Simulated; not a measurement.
# LiRhF6, HSE06: a self-consistent calculation at fixed positions

Program: an electronic-structure code (development build), plane waves with its own PAW datasets. The cell matches entry 1531406 of the Crystallography Open Database, at 0.984 times its volume per atom.

## Input

Lengths are in Å, energies in eV and positions fractional. Keys for the starting density, mixing and convergence are left out.

```yaml
crystal:
  lattice:
    - [2.49640067, 1.44129647, 4.49495137]
    - [-2.49640067, 1.44129647, 4.49495137]
    - [0.0, -2.88259294, 4.49495137]
  atoms:
    - { symbol: Li, position: [0.5, 0.5, 0.5] }
    - { symbol: Rh, position: [0.0, 0.0, 0.0] }
    - { symbol: F, position: [0.2352, 0.8902, 0.6361] }
    - { symbol: F, position: [0.6361, 0.2352, 0.8902] }
    - { symbol: F, position: [0.8902, 0.6361, 0.2352] }
    - { symbol: F, position: [0.7648, 0.1098, 0.3639] }
    - { symbol: F, position: [0.3639, 0.7648, 0.1098] }
    - { symbol: F, position: [0.1098, 0.3639, 0.7648] }
kpoints:
  mp_grid: { grid: [3, 3, 3], shift: [0, 0, 0] }
magnetization:
  spin_polarized: false
scf:
  occupations: { method: fermi_dirac }
hamiltonian:
  pseudopotentials: { kind: paw }
  xc: hse06
basis:
  ecutwfc: 420
```

## Result

The hybrid ran on the mesh above. Its free energy and density were then corrected to a 5×5×5 mesh, by adding the change that a PBE run showed between the two meshes.

- Free energy: -11454.9920 eV per cell, -1431.8740 eV per atom (its zero depends on the PAW datasets)
- Valence electrons: 62
- k-points at the start of the run: 6
- Spin: not polarised

Electrons near each atom are the smooth valence density's integral over a sphere (radii in Å: Li 1.40, Rh 1.40, F 0.96). The spheres may overlap, only waves up to 11 Å⁻¹ are summed, and the values aren't ionic charges.

| Atom | Electrons |
|---|---|
| Li 1 | 3.32 |
| Rh 2 | 17.61 |
| F 3 | 6.74 |
| F 4 | 6.74 |
| F 5 | 6.74 |
| F 6 | 6.74 |
| F 7 | 6.74 |
| F 8 | 6.74 |

Long-wave Fourier components of the smooth valence density, as its integral over the cell times exp(-iG·r), in electrons:

| h k l | d, Å | Re | Im |
|---|---|---|---|
| 1 1 1 | 4.495 | 13.6 | 0.00 |
| 0 0 1 | 4.117 | 13.0 | 0.00 |
| 1 0 0 | 4.117 | 13.0 | 0.00 |
| 0 1 0 | 4.117 | 13.0 | 0.00 |
| 1 0 1 | 3.640 | 18.5 | 0.00 |
| 0 1 1 | 3.640 | 18.5 | 0.00 |
| 1 1 0 | 3.640 | 18.5 | 0.00 |
| 1 1 2 | 2.659 | 7.19 | 0.00 |
| 2 1 1 | 2.659 | 7.19 | 0.00 |
| 1 2 1 | 2.659 | 7.19 | 0.00 |
| 0 1 -1 | 2.496 | -3.27 | 0.00 |
| 1 0 -1 | 2.496 | -3.27 | 0.00 |
| 1 -1 0 | 2.496 | -3.27 | 0.00 |
| 2 1 2 | 2.288 | 5.05 | 0.00 |

This state isn't known to be the ground state.
